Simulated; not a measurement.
# Er4As4Te4, PBEsol: a self-consistent calculation at fixed positions

Program: an electronic-structure code (development build), plane waves with its own PAW datasets. The cell is strained, with displaced atoms. It was generated, and needn't be a real material.

## Input

Lengths are in Å, energies in eV and positions fractional. Keys for the starting density, mixing and convergence are left out.

```yaml
crystal:
  lattice:
    - [7.252387, -0.003749, -0.022154]
    - [-0.002018, 3.908601, -0.004918]
    - [-0.029017, -0.011971, 9.539078]
  atoms:
    - { symbol: Er, position: [0.243254, 0.287091, 0.346897] }
    - { symbol: Er, position: [0.26218, 0.767218, 0.840774] }
    - { symbol: Er, position: [0.757312, 0.253964, 0.163813] }
    - { symbol: Er, position: [0.778672, 0.759591, 0.647872] }
    - { symbol: As, position: [0.07237, 0.29345, 0.04411] }
    - { symbol: As, position: [0.421168, 0.721893, 0.541941] }
    - { symbol: As, position: [0.581655, 0.249802, 0.46216] }
    - { symbol: As, position: [0.916014, 0.7479, 0.945387] }
    - { symbol: Te, position: [0.080616, 0.225324, 0.661904] }
    - { symbol: Te, position: [0.411115, 0.750794, 0.144511] }
    - { symbol: Te, position: [0.567378, 0.228683, 0.863736] }
    - { symbol: Te, position: [0.919455, 0.686541, 0.351538] }
kpoints:
  mp_grid: { grid: [3, 5, 2], shift: [0.5, 0.5, 0.0] }
magnetization:
  spin_polarized: false
scf:
  occupations: { method: fermi_dirac }
  lower_state_search: "off"
hamiltonian:
  pseudopotentials: { kind: paw }
  xc: pbesol
basis:
  ecutwfc: 420
```

## Result

- Free energy: -94759.0176 eV per cell, -7896.5848 eV per atom (its zero depends on the PAW datasets)
- Energy extrapolated to zero smearing: -94757.9808 eV per cell
- Valence electrons: 212
- k-points at the start of the run: 16
- Spin: not polarised

Electrons near each atom are the smooth valence density's integral over a sphere (radii in Å: Er 1.40, As 1.40, Te 1.40). The spheres may overlap, only waves up to 11 Å⁻¹ are summed, and the values aren't ionic charges.

| Atom | Electrons |
|---|---|
| Er 1 | 20.17 |
| Er 2 | 20.21 |
| Er 3 | 20.20 |
| Er 4 | 20.13 |
| As 5 | 14.28 |
| As 6 | 14.28 |
| As 7 | 14.29 |
| As 8 | 14.24 |
| Te 9 | 14.29 |
| Te 10 | 14.20 |
| Te 11 | 14.19 |
| Te 12 | 14.31 |

Long-wave Fourier components of the smooth valence density, as its integral over the cell times exp(-iG·r), in electrons:

| h k l | d, Å | Re | Im |
|---|---|---|---|
| 0 0 1 | 9.539 | -0.63 | 0.76 |
| 1 0 0 | 7.252 | 3.84 | -0.90 |
| 1 0 -1 | 5.790 | 11.2 | -2.24 |
| 1 0 1 | 5.756 | 15.3 | -0.92 |
| 0 0 2 | 4.769 | 0.57 | 1.93 |
| 1 0 -2 | 3.996 | -35.2 | 5.51 |
| 1 0 2 | 3.974 | 23.6 | -0.60 |
| 0 1 0 | 3.909 | -7.91 | -0.06 |
| 2 0 0 | 3.626 | -15.5 | 10.7 |
| 0 1 -1 | 3.620 | 35.4 | -12.5 |
| 0 1 1 | 3.614 | -27.9 | 11.3 |
| 1 -1 0 | 3.442 | -5.77 | 2.15 |
| 1 1 0 | 3.439 | -3.64 | 2.68 |
| 2 0 -1 | 3.396 | -9.02 | -3.03 |

This state isn't known to be the ground state.
